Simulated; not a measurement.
# Rh4Sb4, PBE: a self-consistent calculation at fixed positions

Program: an electronic-structure code (development build), plane waves with its own PAW datasets. The cell is disordered. It was generated, and needn't be a real material.

## Input

Lengths are in Å, energies in eV and positions fractional. Keys for the starting density, mixing and convergence are left out.

```yaml
crystal:
  lattice:
    - [4.490858, 0.44914, -0.096295]
    - [-2.219856, 5.907142, -0.449928]
    - [-0.700917, -0.592698, 5.718932]
  atoms:
    - { symbol: Rh, position: [0.38123, 0.076502, 0.168705] }
    - { symbol: Rh, position: [0.510685, 0.463379, 0.738633] }
    - { symbol: Rh, position: [0.514423, 0.026825, 0.691387] }
    - { symbol: Rh, position: [0.100133, 0.713041, 0.827557] }
    - { symbol: Sb, position: [0.098174, 0.525553, 0.377435] }
    - { symbol: Sb, position: [0.028539, 0.30689, 0.946216] }
    - { symbol: Sb, position: [0.016721, 0.134749, 0.49058] }
    - { symbol: Sb, position: [0.675452, 0.725074, 0.40318] }
kpoints:
  mp_grid: { grid: [4, 3, 3], shift: [0.5, 0.0, 0.5] }
magnetization:
  spin_polarized: false
scf:
  occupations: { method: fermi_dirac }
  lower_state_search: "off"
hamiltonian:
  pseudopotentials: { kind: paw }
  xc: pbe
basis:
  ecutwfc: 420
```

## Result

- Free energy: -51544.0021 eV per cell, -6443.0003 eV per atom (its zero depends on the PAW datasets)
- Energy extrapolated to zero smearing: -51543.8814 eV per cell
- Valence electrons: 128
- k-points at the start of the run: 18
- Spin: not polarised

Electrons near each atom are the smooth valence density's integral over a sphere (radii in Å: Rh 1.40, Sb 1.40). The spheres may overlap, only waves up to 11 Å⁻¹ are summed, and the values aren't ionic charges.

| Atom | Electrons |
|---|---|
| Rh 1 | 16.08 |
| Rh 2 | 16.34 |
| Rh 3 | 16.37 |
| Rh 4 | 16.23 |
| Sb 5 | 13.56 |
| Sb 6 | 13.37 |
| Sb 7 | 13.51 |
| Sb 8 | 13.46 |

Long-wave Fourier components of the smooth valence density, as its integral over the cell times exp(-iG·r), in electrons:

| h k l | d, Å | Re | Im |
|---|---|---|---|
| 0 1 0 | 6.029 | -0.57 | -5.16 |
| 0 0 1 | 5.642 | -12.2 | 16.2 |
| 0 1 -1 | 4.519 | 0.04 | -0.96 |
| 1 0 0 | 4.285 | 0.43 | -14.5 |
| 1 -1 0 | 4.069 | -8.12 | 0.52 |
| 0 1 1 | 3.810 | -2.35 | -13.7 |
| 1 0 -1 | 3.777 | 3.91 | -4.41 |
| 1 -1 -1 | 3.410 | -16.1 | -7.04 |
| 1 -1 1 | 3.201 | -9.10 | -15.2 |
| 1 0 1 | 3.137 | 1.40 | -17.4 |
| 1 1 0 | 3.108 | -19.4 | -2.21 |
| 1 1 -1 | 3.026 | 13.1 | -18.5 |
| 0 2 0 | 3.015 | 8.53 | -21.0 |
| 1 -2 0 | 2.871 | -20.1 | -5.16 |

This state isn't known to be the ground state.
